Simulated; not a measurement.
# Si2Ho2, PBE: a self-consistent calculation at fixed positions

Program: an electronic-structure code (development build), plane waves with its own PAW datasets. The cell is a known structure type with other elements put in, then strained and with its atoms displaced. It was generated, and needn't be a real material.

## Input

Lengths are in Å, energies in eV and positions fractional. Keys for the starting density, mixing and convergence are left out.

```yaml
crystal:
  lattice:
    - [4.28872, -0.042441, 0.030312]
    - [2.196731, -5.082585, 0.075901]
    - [-0.027306, 0.044346, -3.774742]
  atoms:
    - { symbol: Si, position: [0.474878, 0.126813, 0.80983] }
    - { symbol: Si, position: [0.604306, 0.800369, 0.248441] }
    - { symbol: Ho, position: [0.207038, 0.69112, 0.737881] }
    - { symbol: Ho, position: [0.829255, 0.277503, 0.242225] }
kpoints:
  mp_grid: { grid: [5, 4, 5], shift: [0.5, 0.5, 0.5] }
magnetization:
  spin_polarized: false
scf:
  occupations: { method: fermi_dirac }
  lower_state_search: "off"
hamiltonian:
  pseudopotentials: { kind: paw }
  xc: pbe
basis:
  ecutwfc: 420
```

## Result

- Free energy: -23907.5056 eV per cell, -5976.8764 eV per atom (its zero depends on the PAW datasets)
- Energy extrapolated to zero smearing: -23906.8641 eV per cell
- Valence electrons: 50
- k-points at the start of the run: 50
- Spin: not polarised

Electrons near each atom are the smooth valence density's integral over a sphere (radii in Å: Si 1.40, Ho 1.40). The spheres may overlap, only waves up to 11 Å⁻¹ are summed, and the values aren't ionic charges.

| Atom | Electrons |
|---|---|
| Si 1 | 3.53 |
| Si 2 | 3.55 |
| Ho 3 | 19.08 |
| Ho 4 | 19.13 |

Long-wave Fourier components of the smooth valence density, as its integral over the cell times exp(-iG·r), in electrons:

| h k l | d, Å | Re | Im |
|---|---|---|---|
| 0 1 0 | 5.060 | -6.73 | -0.30 |
| 1 1 0 | 3.977 | 22.1 | -0.33 |
| 1 0 0 | 3.920 | 8.31 | -0.44 |
| 0 0 1 | 3.774 | 0.35 | -0.17 |
| 0 1 -1 | 3.060 | 24.9 | 0.17 |
| 0 1 1 | 2.991 | -23.5 | -4.08 |
| 1 1 -1 | 2.768 | 16.0 | -1.05 |
| 1 0 -1 | 2.724 | -24.1 | 4.19 |
| 1 0 1 | 2.714 | 23.5 | -1.33 |
| 1 1 1 | 2.708 | -16.7 | -0.45 |
| 1 2 0 | 2.677 | -19.6 | -1.61 |
| 1 -1 0 | 2.626 | -24.0 | 5.23 |
| 0 2 0 | 2.530 | -20.6 | -4.32 |
| 1 2 -1 | 2.212 | 13.2 | 0.41 |

This state isn't known to be the ground state.
